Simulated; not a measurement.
# FeSnAg2Se4, PBE with spin-orbit coupling: a self-consistent calculation at fixed positions

Program: an electronic-structure code (development build), plane waves with its own PAW datasets. The cell is a known structure type with other elements put in, then strained and with its atoms displaced. It was generated, and needn't be a real material.

## Input

Lengths are in Å, energies in eV and positions fractional. Keys for the starting density, mixing and convergence are left out.

```yaml
crystal:
  lattice:
    - [-0.000796, 5.851459, -0.079263]
    - [5.959097, -0.000796, -0.027749]
    - [3.005643, 3.001004, -5.790125]
  atoms:
    - { symbol: Fe, position: [0.002493, 0.030639, 0.968667], spin: 4, spin_axis: [0.41856, 0.41791, -0.80632] }
    - { symbol: Sn, position: [0.517563, 0.475435, 0.989673] }
    - { symbol: Ag, position: [0.268273, 0.772462, 0.436833] }
    - { symbol: Ag, position: [0.758263, 0.276093, 0.427686] }
    - { symbol: Se, position: [0.376703, 0.419157, 0.674784] }
    - { symbol: Se, position: [0.617126, 0.073272, 0.28049] }
    - { symbol: Se, position: [0.882288, 0.846944, 0.774623] }
    - { symbol: Se, position: [0.087397, 0.647309, 0.256271] }
kpoints:
  mp_grid: { grid: [4, 4, 3], shift: [0.5, 0.5, 0.0] }
magnetization:
  noncollinear: true
  spin_orbit: true
scf:
  occupations: { method: fermi_dirac, width: 0.0383 }
hamiltonian:
  pseudopotentials: { kind: paw_fr }
  xc: pbe
basis:
  ecutwfc: 420
```

## Result

- Free energy: -47568.9634 eV per cell, -5946.1204 eV per atom (its zero depends on the PAW datasets)
- Energy extrapolated to zero smearing: -47568.9575 eV per cell
- Valence electrons: 132
- k-points at the start of the run: 48
- Spin: spinor wavefunctions
- Total spin moment of the cell: about (-2.6, -2.7, -0.8) μB

Electrons near each atom are the smooth valence density's integral over a sphere (radii in Å: Fe 1.40, Sn 1.40, Ag 1.40, Se 1.40). The spheres may overlap, only waves up to 11 Å⁻¹ are summed, and the values aren't ionic charges. The spin moments are the program's own, under a smooth weight round each atom that overlaps its neighbours', so an atom can show some of a neighbour's spin and they needn't add up to the total.

| Atom | Electrons | Spin moment (x, y, z), μB |
|---|---|---|
| Fe 1 | 15.22 | -2.08, -2.20, -0.61 |
| Sn 2 | 12.16 | 0.00, 0.01, 0.00 |
| Ag 3 | 18.52 | -0.03, -0.03, -0.01 |
| Ag 4 | 18.31 | -0.03, -0.03, -0.01 |
| Se 5 | 15.09 | -0.03, -0.03, -0.01 |
| Se 6 | 15.47 | -0.03, -0.03, -0.01 |
| Se 7 | 15.11 | -0.06, -0.06, -0.02 |
| Se 8 | 15.22 | -0.04, -0.04, -0.01 |

Long-wave Fourier components of the smooth valence density, as its integral over the cell times exp(-iG·r), in electrons:

| h k l | d, Å | Re | Im |
|---|---|---|---|
| 0 0 1 | 5.735 | -12.4 | -11.7 |
| 0 1 1 | 5.308 | 6.98 | -3.73 |
| 1 0 1 | 5.269 | 13.3 | 7.62 |
| 0 1 0 | 5.268 | 2.17 | 5.24 |
| 1 0 0 | 5.156 | 3.73 | 2.81 |
| 1 -1 0 | 4.176 | -6.92 | -3.11 |
| 1 1 1 | 4.174 | -6.64 | -3.73 |
| 1 1 2 | 3.416 | 48.2 | -24.8 |
| 1 -1 1 | 3.396 | 41.7 | 56.7 |
| 1 -1 -1 | 3.356 | 46.3 | -57.8 |
| 1 1 0 | 3.334 | 43.2 | 36.6 |
| 1 0 2 | 3.240 | -15.6 | 5.55 |
| 0 1 2 | 3.232 | -4.96 | 4.02 |
| 0 1 -1 | 3.204 | 7.28 | 4.37 |

This state isn't known to be the ground state.
